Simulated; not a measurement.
# Ag4Li8Pb4, a composed functional: a self-consistent calculation at fixed positions

Program: an electronic-structure code (development build), plane waves with its own PAW datasets. The cell is a slab in vacuum. It was generated, and needn't be a real material.

## Input

Lengths are in Å, energies in eV and positions fractional. Keys for the starting density, mixing and convergence are left out.

```yaml
crystal:
  lattice:
    - [4.398766, 0.0, 0.0]
    - [-2.419726, 4.243322, 0.0]
    - [0.0, 0.0, 31.79021786]
  atoms:
    - { symbol: Ag, position: [0.97114, 0.042046, 0.32642459] }
    - { symbol: Ag, position: [0.320222, 0.687343, 0.45326527] }
    - { symbol: Ag, position: [0.663606, 0.338561, 0.5778333] }
    - { symbol: Ag, position: [0.016398, 0.999805, 0.7023377] }
    - { symbol: Li, position: [0.309329, 0.715641, 0.26737785] }
    - { symbol: Li, position: [0.650157, 0.36588, 0.39181699] }
    - { symbol: Li, position: [0.004934, 0.008852, 0.51376648] }
    - { symbol: Li, position: [0.339752, 0.652476, 0.63864204] }
    - { symbol: Pb, position: [0.318406, 0.707124, 0.36120542] }
    - { symbol: Pb, position: [0.656554, 0.342899, 0.48419824] }
    - { symbol: Pb, position: [0.007203, 0.010087, 0.60775067] }
    - { symbol: Pb, position: [0.366733, 0.649724, 0.73262215] }
    - { symbol: Li, position: [0.637292, 0.361255, 0.29996107] }
    - { symbol: Li, position: [0.982934, 0.013612, 0.4238349] }
    - { symbol: Li, position: [0.307499, 0.655745, 0.54669476] }
    - { symbol: Li, position: [0.684686, 0.327226, 0.67106701] }
kpoints:
  mp_grid: { grid: [5, 4, 1], shift: [0.0, 0.0, 0.0] }
magnetization:
  spin_polarized: false
scf:
  occupations: { method: fermi_dirac, width: 0.0346 }
  lower_state_search: "off"
hamiltonian:
  pseudopotentials: { kind: paw }
  xc:
    exchange: { pbe: { weight: 1.0, kappa: 1.044, mu: 0.2759 } }
    correlation: lyp
efield:
  axis: 3
  dipole_correction: true
basis:
  ecutwfc: 420
```

## Result

- Free energy: -80175.2072 eV per cell, -5010.9504 eV per atom (its zero depends on the PAW datasets)
- Energy extrapolated to zero smearing: -80175.1885 eV per cell
- Valence electrons: 156
- k-points at the start of the run: 11
- Spin: not polarised

Electrons near each atom are the smooth valence density's integral over a sphere (radii in Å: Ag 1.40, Li 1.40, Pb 1.40). The spheres may overlap, only waves up to 11 Å⁻¹ are summed, and the values aren't ionic charges.

| Atom | Electrons |
|---|---|
| Ag 1 | 18.09 |
| Ag 2 | 18.16 |
| Ag 3 | 18.16 |
| Ag 4 | 18.12 |
| Li 5 | 2.39 |
| Li 6 | 2.68 |
| Li 7 | 2.70 |
| Li 8 | 2.69 |
| Pb 9 | 12.18 |
| Pb 10 | 12.20 |
| Pb 11 | 12.19 |
| Pb 12 | 12.02 |
| Li 13 | 2.59 |
| Li 14 | 2.62 |
| Li 15 | 2.63 |
| Li 16 | 2.61 |

Long-wave Fourier components of the smooth valence density, as the integral over the cell of the density times exp(-iG·r), in electrons:

| h k l | d, Å | Re | Im |
|---|---|---|---|
| 0 0 1 | 31.790 | -99.7 | 12.2 |
| 0 0 2 | 15.895 | 0.80 | -0.32 |
| 0 0 3 | 10.597 | 32.7 | -13.0 |
| 0 0 4 | 7.948 | 0.11 | 0.23 |
| 0 0 5 | 6.358 | -21.2 | 16.7 |
| 0 0 6 | 5.298 | 0.00 | 0.39 |
| 0 0 7 | 4.542 | 23.1 | -40.4 |
| 0 1 0 | 4.243 | 9.70 | 5.89 |
| 0 1 1 | 4.206 | 6.22 | 3.39 |
| 0 1 -1 | 4.206 | -3.27 | -0.66 |
| 0 1 2 | 4.100 | -41.4 | -12.9 |
| 0 1 -2 | 4.100 | -4.62 | -6.40 |
| 1 -1 0 | 3.986 | 6.45 | 8.95 |
| 0 0 8 | 3.974 | -17.5 | 56.5 |

This state isn't known to be the ground state.
